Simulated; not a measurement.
# AuTmGe, PBE: a self-consistent calculation at fixed positions

Program: an electronic-structure code (development build), plane waves with its own PAW datasets. The cell is a known structure type with other elements put in, then strained and with its atoms displaced. It was generated, and needn't be a real material.

## Input

Lengths are in Å, energies in eV and positions fractional. Keys for the starting density, mixing and convergence are left out.

```yaml
crystal:
  lattice:
    - [-0.009143, 3.161955, 3.149042]
    - [3.185106, -0.021384, 3.161283]
    - [3.18501, 3.1741, -0.021288]
  atoms:
    - { symbol: Au, position: [0.235198, 0.238348, 0.249149] }
    - { symbol: Tm, position: [0.50086, 0.518433, 0.483127] }
    - { symbol: Ge, position: [0.999134, 0.002266, 0.003071] }
kpoints:
  mp_grid: { grid: [5, 5, 5], shift: [0.0, 0.0, 0.0] }
magnetization:
  spin_polarized: true
scf:
  occupations: { method: tetrahedron }
hamiltonian:
  pseudopotentials: { kind: paw }
  xc: pbe
basis:
  ecutwfc: 420
```

## Result

- Free energy: -30357.4073 eV per cell, -10119.1358 eV per atom (its zero depends on the PAW datasets)
- Valence electrons: 56
- k-points at the start of the run: 63
- Spin: collinear
- Total spin moment of the cell: about 1.7 μB

Electrons near each atom are the smooth valence density's integral over a sphere (radii in Å: Au 1.40, Tm 1.40, Ge 1.40). The spheres may overlap, only waves up to 11 Å⁻¹ are summed, and the values aren't ionic charges. The spin moments are the program's own, from other spheres that don't overlap.

| Atom | Electrons | Spin moment, μB |
|---|---|---|
| Au 1 | 18.13 | 0.02 |
| Tm 2 | 21.05 | 1.53 |
| Ge 3 | 12.99 | 0.04 |

Long-wave Fourier components of the smooth valence density, as its integral over the cell times exp(-iG·r), in electrons:

| h k l | d, Å | Re | Im |
|---|---|---|---|
| 0 1 0 | 3.683 | -5.57 | -11.8 |
| 0 0 1 | 3.683 | -6.55 | -15.7 |
| 1 0 0 | 3.664 | -5.42 | -13.4 |
| 1 1 1 | 3.650 | -9.01 | 13.4 |
| 0 1 1 | 3.190 | 14.0 | -1.46 |
| 1 0 1 | 3.179 | 13.9 | 0.29 |
| 1 1 0 | 3.166 | 14.0 | -4.07 |
| 0 1 -1 | 2.255 | 28.9 | -2.22 |
| 1 -1 0 | 2.255 | 29.2 | 1.74 |
| 1 0 -1 | 2.250 | 29.1 | -0.49 |
| 1 1 2 | 2.248 | 29.0 | 2.28 |
| 1 2 1 | 2.244 | 28.8 | 0.03 |
| 2 1 1 | 2.231 | 28.7 | 1.74 |
| 0 2 1 | 1.923 | -5.01 | 7.45 |

This state isn't known to be the ground state. An open f shell has many self-consistent states, and a run often ends in a higher one.
